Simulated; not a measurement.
# Sc2, PBE: a self-consistent calculation at fixed positions

Program: an electronic-structure code (development build), plane waves with its own PAW datasets. The cell matches entry 9011704 of the Crystallography Open Database, at 1.024 times its volume per atom.

## Input

Lengths are in Å, energies in eV and positions fractional. Keys for the starting density, mixing and convergence are left out.

```yaml
crystal:
  lattice:
    - [1.667714, 2.88856, 0.0]
    - [-1.667714, 2.88856, 0.0]
    - [0.0, 0.0, 5.310394]
  atoms:
    - { symbol: Sc, position: [0.33333, 0.33334, 0.25] }
    - { symbol: Sc, position: [0.66666, 0.66667, 0.75] }
kpoints:
  mp_grid: { grid: [6, 6, 4], shift: [0.0, 0.0, 0.0] }
magnetization:
  spin_polarized: false
scf:
  occupations: { method: fermi_dirac }
  lower_state_search: "off"
hamiltonian:
  pseudopotentials: { kind: paw }
  xc: pbe
basis:
  ecutwfc: 420
```

## Result

- Free energy: -4271.6747 eV per cell, -2135.8374 eV per atom (its zero depends on the PAW datasets)
- Energy extrapolated to zero smearing: -4271.6125 eV per cell
- Valence electrons: 22
- k-points at the start of the run: 21
- Spin: not polarised

Electrons near each atom are the smooth valence density's integral over a sphere (radii in Å: Sc 1.40). The spheres may overlap, only waves up to 11 Å⁻¹ are summed, and the values aren't ionic charges.

| Atom | Electrons |
|---|---|
| Sc 1 | 9.45 |
| Sc 2 | 9.45 |

Long-wave Fourier components of the smooth valence density, as its integral over the cell times exp(-iG·r), in electrons:

| h k l | d, Å | Re | Im |
|---|---|---|---|
| 0 1 0 | 2.889 | -6.05 | 0.00 |
| 1 0 0 | 2.889 | -6.05 | 0.00 |
| 1 1 0 | 2.889 | -6.05 | 0.00 |
| 0 0 2 | 2.655 | -11.2 | 0.00 |
| 0 1 1 | 2.538 | -9.30 | 0.00 |
| 0 1 -1 | 2.538 | 9.30 | 0.00 |
| 1 0 1 | 2.538 | -9.30 | 0.00 |
| 1 0 -1 | 2.538 | 9.30 | 0.00 |
| 1 1 1 | 2.538 | 9.30 | 0.00 |
| 1 1 -1 | 2.538 | -9.30 | 0.00 |
| 0 1 2 | 1.955 | 4.06 | 0.00 |
| 0 1 -2 | 1.955 | 4.06 | 0.00 |
| 1 0 2 | 1.955 | 4.06 | 0.00 |
| 1 0 -2 | 1.955 | 4.06 | 0.00 |

This state isn't known to be the ground state.
